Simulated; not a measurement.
# NdCuHf3, r2SCAN: a self-consistent calculation at fixed positions

Program: an electronic-structure code (development build), plane waves with its own PAW datasets. The cell is a known structure type with other elements put in, then strained and with its atoms displaced. It was generated, and needn't be a real material.

## Input

Lengths are in Å, energies in eV and positions fractional. Keys for the starting density, mixing and convergence are left out.

```yaml
crystal:
  lattice:
    - [0.030711, 4.321866, -0.017169]
    - [4.166303, 0.030711, -0.012502]
    - [2.114431, 2.198157, -5.649061]
  atoms:
    - { symbol: Nd, position: [0.149534, 0.121988, 0.709964] }
    - { symbol: Cu, position: [0.540829, 0.516491, 0.962096] }
    - { symbol: Hf, position: [0.921918, 0.392432, 0.209446] }
    - { symbol: Hf, position: [0.398656, 0.880601, 0.205019] }
    - { symbol: Hf, position: [0.741064, 0.736728, 0.520443] }
kpoints:
  mp_grid: { grid: [5, 5, 3], shift: [0.5, 0.0, 0.0] }
magnetization:
  spin_polarized: false
scf:
  occupations: { method: cold, width: 0.0365 }
hamiltonian:
  pseudopotentials: { kind: paw }
  xc: r2scan
basis:
  ecutwfc: 500
```

## Result

- Free energy: -61170.8896 eV per cell, -12234.1779 eV per atom (its zero depends on the PAW datasets)
- Energy extrapolated to zero smearing: -61170.8888 eV per cell
- Valence electrons: 111
- k-points at the start of the run: 38
- Spin: not polarised

Electrons near each atom are the smooth valence density's integral over a sphere (radii in Å: Nd 1.40, Cu 1.40, Hf 1.40). The spheres may overlap, only waves up to 11 Å⁻¹ are summed, and the values aren't ionic charges.

| Atom | Electrons |
|---|---|
| Nd 1 | 11.57 |
| Cu 2 | 19.12 |
| Hf 3 | 24.33 |
| Hf 4 | 24.31 |
| Hf 5 | 24.45 |

Long-wave Fourier components of the smooth valence density, as its integral over the cell times exp(-iG·r), in electrons:

| h k l | d, Å | Re | Im |
|---|---|---|---|
| 0 0 1 | 5.634 | 3.64 | -26.4 |
| 1 0 1 | 4.045 | -14.6 | -15.9 |
| 1 0 0 | 4.024 | -10.0 | 14.9 |
| 0 1 1 | 3.915 | -11.5 | -13.1 |
| 0 1 0 | 3.900 | -12.5 | 16.9 |
| 1 1 1 | 3.021 | 3.84 | 0.02 |
| 1 -1 0 | 2.978 | 3.79 | 1.33 |
| 1 0 2 | 2.846 | -19.1 | 17.4 |
| 1 0 -1 | 2.824 | -13.1 | -11.3 |
| 0 0 2 | 2.817 | -5.21 | -17.5 |
| 0 1 2 | 2.798 | -14.0 | 12.1 |
| 0 1 -1 | 2.782 | -15.5 | -14.8 |
| 1 1 2 | 2.673 | -11.9 | 39.3 |
| 1 1 0 | 2.652 | -12.9 | -42.6 |

This state isn't known to be the ground state.
